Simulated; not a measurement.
# LaIn3, PBE: a self-consistent calculation at fixed positions

Program: an electronic-structure code (development build), plane waves with its own PAW datasets. The cell is a known structure type with other elements put in, then strained and with its atoms displaced. It was generated, and needn't be a real material.

## Input

Lengths are in Å, energies in eV and positions fractional. Keys for the starting density, mixing and convergence are left out.

```yaml
crystal:
  lattice:
    - [4.688559, 0.080326, 0.084501]
    - [0.080326, 4.674387, -0.013563]
    - [0.084501, -0.013563, 4.651519]
  atoms:
    - { symbol: La, position: [0.991034, 0.940685, 0.966532] }
    - { symbol: In, position: [0.973105, 0.452904, 0.490419] }
    - { symbol: In, position: [0.480505, 0.050825, 0.409925] }
    - { symbol: In, position: [0.409251, 0.504826, 0.00885] }
kpoints:
  mp_grid: { grid: [4, 4, 4], shift: [0.0, 0.0, 0.5] }
magnetization:
  spin_polarized: false
scf:
  occupations: { method: fermi_dirac }
  lower_state_search: "off"
hamiltonian:
  pseudopotentials: { kind: paw }
  xc: pbe
basis:
  ecutwfc: 420
```

## Result

- Free energy: -23044.4754 eV per cell, -5761.1189 eV per atom (its zero depends on the PAW datasets)
- Energy extrapolated to zero smearing: -23044.4375 eV per cell
- Valence electrons: 50
- k-points at the start of the run: 32
- Spin: not polarised

Electrons near each atom are the smooth valence density's integral over a sphere (radii in Å: La 1.40, In 1.40). The spheres may overlap, only waves up to 11 Å⁻¹ are summed, and the values aren't ionic charges.

| Atom | Electrons |
|---|---|
| La 1 | 8.36 |
| In 2 | 11.53 |
| In 3 | 11.54 |
| In 4 | 11.59 |

Long-wave Fourier components of the smooth valence density, as its integral over the cell times exp(-iG·r), in electrons:

| h k l | d, Å | Re | Im |
|---|---|---|---|
| 1 0 0 | 4.684 | -1.60 | -4.62 |
| 0 1 0 | 4.672 | -3.67 | -3.23 |
| 0 0 1 | 4.649 | -1.72 | -5.11 |
| 1 1 0 | 3.366 | -4.11 | 4.13 |
| 1 0 1 | 3.361 | -4.32 | 0.51 |
| 0 1 -1 | 3.307 | -0.85 | 8.83 |
| 0 1 1 | 3.284 | -4.58 | 4.05 |
| 1 -1 0 | 3.252 | -4.45 | 0.74 |
| 1 0 -1 | 3.241 | -2.86 | -9.77 |
| 1 1 1 | 2.755 | 21.4 | 11.2 |
| 1 -1 1 | 2.703 | 19.5 | 8.52 |
| 1 1 -1 | 2.700 | 20.0 | 2.51 |
| 1 -1 -1 | 2.628 | 20.9 | 0.49 |
| 2 0 0 | 2.342 | 15.9 | 8.87 |

This state isn't known to be the ground state.
